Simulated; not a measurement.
# SeO5Bi2Ag2, r2SCAN: a self-consistent calculation at fixed positions

Program: an electronic-structure code (development build), plane waves with its own PAW datasets. The cell is a crystal's, with a point defect. It was generated, and needn't be a real material.

## Input

Lengths are in Å, energies in eV and positions fractional. Keys for the starting density, mixing and convergence are left out.

```yaml
crystal:
  lattice:
    - [5.84086, 0.025813, 0.032508]
    - [-2.898075, 5.01431, -0.035507]
    - [0.016059, -3.372648, 5.561131]
  atoms:
    - { symbol: Se, position: [0.527198, 0.483073, 0.783622] }
    - { symbol: O, position: [0.295581, 0.841429, 0.782748] }
    - { symbol: O, position: [0.949552, 0.256157, 0.776459] }
    - { symbol: O, position: [0.455971, 0.53215, 0.219356] }
    - { symbol: O, position: [0.688058, 0.157016, 0.215933] }
    - { symbol: O, position: [0.065828, 0.745307, 0.220047] }
    - { symbol: Bi, position: [0.33435, 0.669792, 0.02782] }
    - { symbol: Bi, position: [0.663751, 0.320811, 0.975352] }
    - { symbol: Ag, position: [0.142021, 0.27198, 0.405942] }
    - { symbol: Ag, position: [0.859556, 0.723225, 0.612255] }
kpoints:
  mp_grid: { grid: [4, 4, 3], shift: [0.5, 0.5, 0.5] }
magnetization:
  spin_polarized: false
scf:
  occupations: { method: fermi_dirac }
  lower_state_search: "off"
hamiltonian:
  pseudopotentials: { kind: paw }
  xc: r2scan
total_charge: 1
basis:
  ecutwfc: 500
```

## Result

- Free energy: -48347.2468 eV per cell, -4834.7247 eV per atom (its zero depends on the PAW datasets)
- Energy extrapolated to zero smearing: -48347.1499 eV per cell
- Valence electrons: 113
- k-points at the start of the run: 24
- Spin: not polarised

Electrons near each atom are the smooth valence density's integral over a sphere (radii in Å: Se 1.40, O 0.95, Bi 1.40, Ag 1.40). The spheres may overlap, only waves up to 11 Å⁻¹ are summed, and the values aren't ionic charges.

| Atom | Electrons |
|---|---|
| Se 1 | 15.91 |
| O 2 | 5.54 |
| O 3 | 5.60 |
| O 4 | 5.61 |
| O 5 | 5.54 |
| O 6 | 5.59 |
| Bi 7 | 13.29 |
| Bi 8 | 13.02 |
| Ag 9 | 17.68 |
| Ag 10 | 17.81 |

Long-wave Fourier components of the smooth valence density, as its integral over the cell times exp(-iG·r), in electrons:

| h k l | d, Å | Re | Im |
|---|---|---|---|
| 0 0 1 | 5.548 | 5.25 | 9.57 |
| 1 0 0 | 4.858 | -3.25 | -0.04 |
| 0 1 -1 | 4.823 | 2.70 | 9.12 |
| 1 -1 0 | 4.798 | 12.6 | -1.61 |
| 1 -1 1 | 4.331 | -11.1 | 8.15 |
| 1 0 -1 | 4.319 | -13.7 | 6.73 |
| 0 1 0 | 4.288 | -26.8 | -0.62 |
| 1 0 1 | 3.226 | -36.6 | -4.20 |
| 0 1 -2 | 3.218 | -28.7 | -0.70 |
| 1 -1 -1 | 3.185 | -34.9 | -8.29 |
| 2 -1 0 | 2.920 | 21.6 | 1.39 |
| 1 1 -1 | 2.918 | 28.3 | -3.64 |
| 1 -2 1 | 2.896 | 25.0 | -9.69 |
| 1 -1 2 | 2.793 | -17.9 | 5.84 |

This state isn't known to be the ground state.
